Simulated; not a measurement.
# Li4P4Cd2, PBE: a self-consistent calculation at fixed positions

Program: an electronic-structure code (development build), plane waves with its own PAW datasets. The cell is a crystal's, with a point defect. It was generated, and needn't be a real material.

## Input

Lengths are in Å, energies in eV and positions fractional. Keys for the starting density, mixing and convergence are left out.

```yaml
crystal:
  lattice:
    - [3.655566, 0.004712, -0.034884]
    - [1.818755, -7.110403, -0.024442]
    - [0.058579, -0.006135, -6.193416]
  atoms:
    - { symbol: Li, position: [0.29656, 0.391792, 0.433665] }
    - { symbol: P, position: [0.687087, 0.600519, 0.926853] }
    - { symbol: Li, position: [0.491932, 0.055273, 0.781476] }
    - { symbol: Li, position: [0.537107, 0.921783, 0.274096] }
    - { symbol: Cd, position: [0.098676, 0.794642, 0.606644] }
    - { symbol: Cd, position: [0.903413, 0.201109, 0.108602] }
    - { symbol: P, position: [0.069783, 0.876222, 0.969227] }
    - { symbol: P, position: [0.939005, 0.108733, 0.479465] }
    - { symbol: P, position: [0.313006, 0.358118, 0.012612] }
    - { symbol: Li, position: [0.684084, 0.645855, 0.507867] }
kpoints:
  mp_grid: { grid: [5, 3, 3], shift: [0.0, 0.5, 0.5] }
magnetization:
  spin_polarized: false
scf:
  occupations: { method: fermi_dirac }
  lower_state_search: "off"
hamiltonian:
  pseudopotentials: { kind: paw }
  xc: pbe
basis:
  ecutwfc: 420
```

## Result

- Free energy: -20347.6261 eV per cell, -2034.7626 eV per atom (its zero depends on the PAW datasets)
- Energy extrapolated to zero smearing: -20347.5712 eV per cell
- Valence electrons: 72
- k-points at the start of the run: 23
- Spin: not polarised

Electrons near each atom are the smooth valence density's integral over a sphere (radii in Å: Li 1.40, P 1.39, Cd 1.40). The spheres may overlap, only waves up to 11 Å⁻¹ are summed, and the values aren't ionic charges.

| Atom | Electrons |
|---|---|
| Li 1 | 2.64 |
| P 2 | 4.18 |
| Li 3 | 3.01 |
| Li 4 | 2.86 |
| Cd 5 | 19.22 |
| Cd 6 | 19.43 |
| P 7 | 4.66 |
| P 8 | 4.63 |
| P 9 | 4.94 |
| Li 10 | 3.31 |

Long-wave Fourier components of the smooth valence density, as its integral over the cell times exp(-iG·r), in electrons:

| h k l | d, Å | Re | Im |
|---|---|---|---|
| 0 1 0 | 7.113 | 12.1 | 0.39 |
| 0 0 1 | 6.193 | 2.48 | 0.62 |
| 0 1 1 | 4.675 | -21.8 | -22.6 |
| 0 1 -1 | 4.666 | 19.3 | -21.8 |
| 0 2 0 | 3.556 | -21.5 | -0.20 |
| 1 0 0 | 3.542 | 21.5 | -0.26 |
| 1 1 0 | 3.538 | 20.7 | 0.48 |
| 1 0 1 | 3.099 | 8.48 | 10.2 |
| 1 1 1 | 3.097 | -9.91 | -11.7 |
| 0 0 2 | 3.096 | 12.0 | -22.0 |
| 0 2 1 | 3.087 | -5.13 | -7.67 |
| 0 2 -1 | 3.081 | 5.99 | -8.26 |
| 1 0 -1 | 3.051 | -9.04 | 10.6 |
| 1 1 -1 | 3.047 | 9.96 | -11.7 |

This state isn't known to be the ground state.
